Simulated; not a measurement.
# Li4Ir4B4, PBEsol: a self-consistent calculation at fixed positions

Program: an electronic-structure code (development build), plane waves with its own PAW datasets. The cell is strained, with displaced atoms. It was generated, and needn't be a real material.

## Input

Lengths are in Å, energies in eV and positions fractional. Keys for the starting density, mixing and convergence are left out.

```yaml
crystal:
  lattice:
    - [-0.004924, 4.588544, 3.054615]
    - [-0.003209, -4.598877, 3.070079]
    - [5.203581, 0.004186, -3.069305]
  atoms:
    - { symbol: Li, position: [0.487881, 0.514658, 0.988079] }
    - { symbol: Li, position: [0.013688, 0.504474, 0.492348] }
    - { symbol: Li, position: [0.987076, 0.469533, 0.974632] }
    - { symbol: Li, position: [0.983797, 0.003498, 0.489509] }
    - { symbol: Ir, position: [0.514409, 0.263205, 0.503495], spin: 1.0 }
    - { symbol: Ir, position: [0.234108, 0.99582, 0.973238], spin: 1.0 }
    - { symbol: Ir, position: [0.520863, 0.74809, 0.492982], spin: 1.0 }
    - { symbol: Ir, position: [0.760381, 0.017598, 0.008399], spin: 1.0 }
    - { symbol: B, position: [0.178972, 0.265486, 0.224227] }
    - { symbol: B, position: [0.554302, 0.953581, 0.237527] }
    - { symbol: B, position: [0.815464, 0.687232, 0.755522] }
    - { symbol: B, position: [0.452492, 0.023734, 0.751874] }
kpoints:
  mp_grid: { grid: [4, 4, 4], shift: [0.5, 0.5, 0.0] }
magnetization:
  spin_polarized: true
scf:
  occupations: { method: fermi_dirac }
hamiltonian:
  pseudopotentials: { kind: paw }
  xc: pbesol
basis:
  ecutwfc: 420
```

## Result

- Free energy: -48623.4315 eV per cell, -4051.9526 eV per atom (its zero depends on the PAW datasets)
- Energy extrapolated to zero smearing: -48623.4068 eV per cell
- Valence electrons: 92
- k-points at the start of the run: 32
- Spin: collinear, with every site's spin moment under 0.01 μB

Electrons near each atom are the smooth valence density's integral over a sphere (radii in Å: Li 1.40, Ir 1.40, B 1.15). The spheres may overlap, only waves up to 11 Å⁻¹ are summed, and the values aren't ionic charges.

| Atom | Electrons |
|---|---|
| Li 1 | 2.96 |
| Li 2 | 3.00 |
| Li 3 | 3.06 |
| Li 4 | 3.06 |
| Ir 5 | 16.37 |
| Ir 6 | 16.60 |
| Ir 7 | 16.35 |
| Ir 8 | 16.69 |
| B 9 | 3.45 |
| B 10 | 3.22 |
| B 11 | 3.38 |
| B 12 | 3.37 |

Long-wave Fourier components of the smooth valence density, as its integral over the cell times exp(-iG·r), in electrons:

| h k l | d, Å | Re | Im |
|---|---|---|---|
| 0 0 1 | 5.199 | 0.37 | 1.62 |
| 1 -1 0 | 4.594 | 1.80 | 0.86 |
| 0 1 -1 | 4.585 | 25.6 | -2.05 |
| 0 1 0 | 4.578 | 23.9 | -1.15 |
| 1 0 -1 | 4.575 | 23.7 | -3.27 |
| 1 0 0 | 4.566 | -22.0 | 3.19 |
| 1 -1 -1 | 3.443 | -8.25 | 1.18 |
| 1 -1 1 | 3.442 | 6.15 | 0.12 |
| 1 1 -1 | 3.062 | 0.75 | -0.80 |
| 0 1 -2 | 2.870 | 13.8 | -2.32 |
| 1 0 -2 | 2.868 | -16.0 | 1.95 |
| 0 1 1 | 2.865 | 14.8 | -0.89 |
| 1 0 1 | 2.861 | 17.3 | -1.89 |
| 1 -2 1 | 2.653 | -17.4 | -1.04 |

This state isn't known to be the ground state.
